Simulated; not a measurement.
# Os, r2SCAN: a self-consistent calculation at fixed positions

Program: an electronic-structure code (development build), plane waves with its own PAW datasets. The system is an isolated atom, molecule or cluster in a periodic box.

## Input

Lengths are in Å, energies in eV and positions fractional. Keys for the starting density, mixing and convergence are left out.

```yaml
crystal:
  lattice:
    - [9.347563, 0.0, 0.0]
    - [0.0, 9.173917, 0.0]
    - [0.0, 0.0, 9.078564]
  atoms:
    - { symbol: Os, position: [0.5, 0.5, 0.5], spin: 4.0 }
kpoints:
  mp_grid: { grid: [1, 1, 1], shift: [0.0, 0.0, 0.0] }
magnetization:
  spin_polarized: true
scf:
  occupations: { method: fermi_dirac }
hamiltonian:
  pseudopotentials: { kind: paw }
  xc: r2scan
basis:
  ecutwfc: 500
```

## Result

- Free energy: -11389.5203 eV per cell, -11389.5203 eV per atom (its zero depends on the PAW datasets)
- Energy extrapolated to zero smearing: -11389.5179 eV per cell
- Valence electrons: 16
- k-points at the start of the run: 1
- Spin: collinear
- Total spin moment of the cell: about 4.0 μB

Electrons near each atom are the smooth valence density's integral over a sphere (radii in Å: Os 1.40). The spheres may overlap, only waves up to 11 Å⁻¹ are summed, and the values aren't ionic charges. The spin moments are the program's own, from other spheres that don't overlap.

| Atom | Electrons | Spin moment, μB |
|---|---|---|
| Os 1 | 14.07 | 4.00 |

Long-wave Fourier components of the smooth valence density, as its integral over the cell times exp(-iG·r), in electrons:

| h k l | d, Å | Re | Im |
|---|---|---|---|
| 1 0 0 | 9.348 | -15.0 | 0.00 |
| 0 1 0 | 9.174 | -14.8 | 0.00 |
| 0 0 1 | 9.079 | -14.8 | 0.00 |
| 1 1 0 | 6.548 | 14.0 | 0.00 |
| 1 -1 0 | 6.548 | 14.0 | 0.00 |
| 1 0 1 | 6.513 | 13.9 | 0.00 |
| 1 0 -1 | 6.513 | 13.9 | 0.00 |
| 0 1 1 | 6.453 | 13.8 | 0.00 |
| 0 1 -1 | 6.453 | 13.8 | 0.00 |
| 1 1 1 | 5.311 | -13.0 | 0.00 |
| 1 1 -1 | 5.311 | -13.0 | 0.00 |
| 1 -1 1 | 5.311 | -13.0 | 0.00 |
| 1 -1 -1 | 5.311 | -13.0 | 0.00 |
| 2 0 0 | 4.674 | 12.6 | 0.00 |

A later search on this cell and these settings reached a state 1.1 meV per atom lower, so the state above isn't the ground state.
